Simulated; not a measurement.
# PbAuPr, PBEsol: a self-consistent calculation at fixed positions

Program: an electronic-structure code (development build), plane waves with its own PAW datasets. The cell is a known structure type with other elements put in, then strained and with its atoms displaced. It was generated, and needn't be a real material.

## Input

Lengths are in Å, energies in eV and positions fractional. Keys for the starting density, mixing and convergence are left out.

```yaml
crystal:
  lattice:
    - [0.051971, 3.26804, 3.409789]
    - [3.477107, -0.054976, 3.516736]
    - [3.364326, 3.262206, 0.057805]
  atoms:
    - { symbol: Pb, position: [0.994284, 0.013483, 0.006757] }
    - { symbol: Au, position: [0.257753, 0.235946, 0.265476] }
    - { symbol: Pr, position: [0.518738, 0.474251, 0.510599] }
kpoints:
  mp_grid: { grid: [5, 5, 5], shift: [0.0, 0.5, 0.0] }
magnetization:
  spin_polarized: false
scf:
  occupations: { method: fermi_dirac, width: 0.0208 }
  lower_state_search: "off"
hamiltonian:
  pseudopotentials: { kind: paw }
  xc: pbesol
basis:
  ecutwfc: 420
```

## Result

- Free energy: -31604.4750 eV per cell, -10534.8250 eV per atom (its zero depends on the PAW datasets)
- Energy extrapolated to zero smearing: -31604.4629 eV per cell
- Valence electrons: 46
- k-points at the start of the run: 63
- Spin: not polarised

Electrons near each atom are the smooth valence density's integral over a sphere (radii in Å: Pb 1.40, Au 1.40, Pr 1.40). The spheres may overlap, only waves up to 11 Å⁻¹ are summed, and the values aren't ionic charges.

| Atom | Electrons |
|---|---|
| Pb 1 | 12.20 |
| Au 2 | 18.06 |
| Pr 3 | 10.50 |

Long-wave Fourier components of the smooth valence density, as its integral over the cell times exp(-iG·r), in electrons:

| h k l | d, Å | Re | Im |
|---|---|---|---|
| 0 1 0 | 3.998 | 3.14 | -16.3 |
| 1 1 1 | 3.911 | 2.62 | 13.4 |
| 1 0 0 | 3.837 | 1.23 | -12.8 |
| 0 0 1 | 3.827 | 0.50 | -13.8 |
| 1 1 0 | 3.431 | 2.14 | -0.62 |
| 0 1 1 | 3.391 | 1.96 | -0.32 |
| 1 0 1 | 3.292 | 1.88 | 0.59 |
| 1 2 1 | 2.472 | 19.3 | -0.18 |
| 0 1 -1 | 2.392 | 18.3 | 2.30 |
| 1 -1 0 | 2.383 | 18.1 | -1.60 |
| 2 1 1 | 2.359 | 18.0 | -1.76 |
| 1 0 -1 | 2.356 | 18.1 | 0.68 |
| 1 1 2 | 2.341 | 17.8 | -2.41 |
| 1 2 0 | 2.098 | 0.86 | 6.23 |

This state isn't known to be the ground state.
